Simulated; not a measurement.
# Ni4Sr2Sb4, PBE: a self-consistent calculation at fixed positions

Program: an electronic-structure code (development build), plane waves with its own PAW datasets. The cell is strained, with displaced atoms. It was generated, and needn't be a real material.

## Input

Lengths are in Å, energies in eV and positions fractional. Keys for the starting density, mixing and convergence are left out.

```yaml
crystal:
  lattice:
    - [-1.867141, 6.060046, 5.432109]
    - [4.2503, 0.036839, 0.167835]
    - [1.94082, 2.009782, -5.388907]
  atoms:
    - { symbol: Ni, position: [0.354407, 0.193129, 0.922036] }
    - { symbol: Ni, position: [0.853994, 0.23944, 0.387647] }
    - { symbol: Ni, position: [0.096939, 0.69699, 0.645745] }
    - { symbol: Ni, position: [0.612622, 0.756577, 0.073117] }
    - { symbol: Sr, position: [0.016419, 0.994915, 0.023352] }
    - { symbol: Sr, position: [0.49465, 0.959388, 0.506053] }
    - { symbol: Sb, position: [0.192913, 0.366895, 0.444139] }
    - { symbol: Sb, position: [0.669452, 0.344692, 0.948199] }
    - { symbol: Sb, position: [0.337049, 0.582638, 0.06307] }
    - { symbol: Sb, position: [0.84398, 0.647332, 0.616728] }
kpoints:
  mp_grid: { grid: [3, 5, 4], shift: [0.5, 0.0, 0.5] }
magnetization:
  spin_polarized: false
scf:
  occupations: { method: fermi_dirac }
  lower_state_search: "off"
hamiltonian:
  pseudopotentials: { kind: paw }
  xc: pbe
basis:
  ecutwfc: 420
```

## Result

- Free energy: -56385.5915 eV per cell, -5638.5592 eV per atom (its zero depends on the PAW datasets)
- Energy extrapolated to zero smearing: -56385.4968 eV per cell
- Valence electrons: 152
- k-points at the start of the run: 30
- Spin: not polarised

Electrons near each atom are the smooth valence density's integral over a sphere (radii in Å: Ni 1.38, Sr 1.40, Sb 1.40). The spheres may overlap, only waves up to 11 Å⁻¹ are summed, and the values aren't ionic charges.

| Atom | Electrons |
|---|---|
| Ni 1 | 18.18 |
| Ni 2 | 17.74 |
| Ni 3 | 18.25 |
| Ni 4 | 18.08 |
| Sr 5 | 8.20 |
| Sr 6 | 8.21 |
| Sb 7 | 13.36 |
| Sb 8 | 13.55 |
| Sb 9 | 13.75 |
| Sb 10 | 13.76 |

Long-wave Fourier components of the smooth valence density, as the integral over the cell of the density times exp(-iG·r), in electrons:

| h k l | d, Å | Re | Im |
|---|---|---|---|
| 1 0 0 | 7.593 | -0.34 | -0.98 |
| 1 0 -1 | 5.471 | -49.9 | -10.2 |
| 0 0 1 | 5.387 | 8.95 | 5.21 |
| 0 1 0 | 4.060 | -15.2 | -1.09 |
| 2 0 -1 | 3.862 | -5.56 | -8.53 |
| 1 -1 -1 | 3.856 | -9.90 | -0.76 |
| 2 0 0 | 3.796 | -10.8 | 2.47 |
| 1 0 1 | 3.774 | -30.0 | 3.82 |
| 1 -1 0 | 3.713 | -2.27 | 1.16 |
| 0 1 1 | 3.681 | -6.30 | -2.96 |
| 1 1 0 | 3.460 | -8.16 | 4.66 |
| 2 -1 -1 | 3.238 | -0.70 | -0.40 |
| 1 1 1 | 2.948 | -10.5 | -16.7 |
| 0 1 -1 | 2.930 | 14.5 | 3.20 |

This state isn't known to be the ground state. Spin polarisation was switched off, and a magnetic state may lie much lower.
